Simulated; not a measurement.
# O4Cl2Cd2Bi2F, PBE: a self-consistent calculation at fixed positions

Program: an electronic-structure code (development build), plane waves with its own PAW datasets. The cell is a crystal's, with a point defect. It was generated, and needn't be a real material.

## Input

Lengths are in Å, energies in eV and positions fractional. Keys for the starting density, mixing and convergence are left out.

```yaml
crystal:
  lattice:
    - [7.967917, 0.147755, -0.018289]
    - [0.080611, 4.228433, -0.050129]
    - [-1.286039, -0.095478, 6.017762]
  atoms:
    - { symbol: O, position: [0.877222, 0.253198, 0.526821] }
    - { symbol: O, position: [0.134015, 0.779597, 0.446205] }
    - { symbol: O, position: [0.391181, 0.267577, 0.514377] }
    - { symbol: O, position: [0.648574, 0.81281, 0.451998] }
    - { symbol: Cl, position: [0.83865, 0.76128, 0.031007] }
    - { symbol: Cl, position: [0.184197, 0.267708, 0.93596] }
    - { symbol: Cd, position: [0.918538, 0.675017, 0.602083] }
    - { symbol: Cd, position: [0.069482, 0.261, 0.350774] }
    - { symbol: Bi, position: [0.622468, 0.282687, 0.328984] }
    - { symbol: Bi, position: [0.374842, 0.706453, 0.697629] }
    - { symbol: F, position: [0.581726, 0.209985, 0.793064] }
kpoints:
  mp_grid: { grid: [3, 4, 3], shift: [0.5, 0.5, 0.0] }
magnetization:
  spin_polarized: false
scf:
  occupations: { method: fermi_dirac }
  lower_state_search: "off"
hamiltonian:
  pseudopotentials: { kind: paw }
  xc: pbe
basis:
  ecutwfc: 420
```

## Result

- Free energy: -46535.5628 eV per cell, -4230.5057 eV per atom (its zero depends on the PAW datasets)
- Energy extrapolated to zero smearing: -46535.4737 eV per cell
- Valence electrons: 115
- k-points at the start of the run: 18
- Spin: not polarised

Electrons near each atom are the smooth valence density's integral over a sphere (radii in Å: O 0.95, Cl 1.28, Cd 1.40, Bi 1.40, F 0.96). The spheres may overlap, only waves up to 11 Å⁻¹ are summed, and the values aren't ionic charges.

| Atom | Electrons |
|---|---|
| O 1 | 5.79 |
| O 2 | 5.62 |
| O 3 | 5.54 |
| O 4 | 5.62 |
| Cl 5 | 6.13 |
| Cl 6 | 6.16 |
| Cd 7 | 19.14 |
| Cd 8 | 18.79 |
| Bi 9 | 12.73 |
| Bi 10 | 12.58 |
| F 11 | 6.58 |

Long-wave Fourier components of the smooth valence density, as its integral over the cell times exp(-iG·r), in electrons:

| h k l | d, Å | Re | Im |
|---|---|---|---|
| 1 0 0 | 7.785 | 14.3 | 4.81 |
| 0 0 1 | 6.013 | -43.2 | 2.62 |
| 1 0 -1 | 5.333 | -14.5 | 5.67 |
| 1 0 1 | 4.338 | -8.45 | -11.9 |
| 0 1 0 | 4.225 | -9.55 | -8.29 |
| 2 0 0 | 3.893 | 15.2 | -3.02 |
| 1 1 0 | 3.764 | -10.2 | 4.93 |
| 1 -1 0 | 3.665 | -0.40 | -4.59 |
| 2 0 -1 | 3.635 | 16.1 | -2.54 |
| 0 1 -1 | 3.496 | 29.2 | 2.56 |
| 0 1 1 | 3.419 | -17.3 | -4.43 |
| 1 1 -1 | 3.383 | 11.6 | 0.94 |
| 1 -1 -1 | 3.245 | -2.44 | 9.91 |
| 1 1 1 | 3.028 | -8.01 | 1.24 |

This state isn't known to be the ground state.
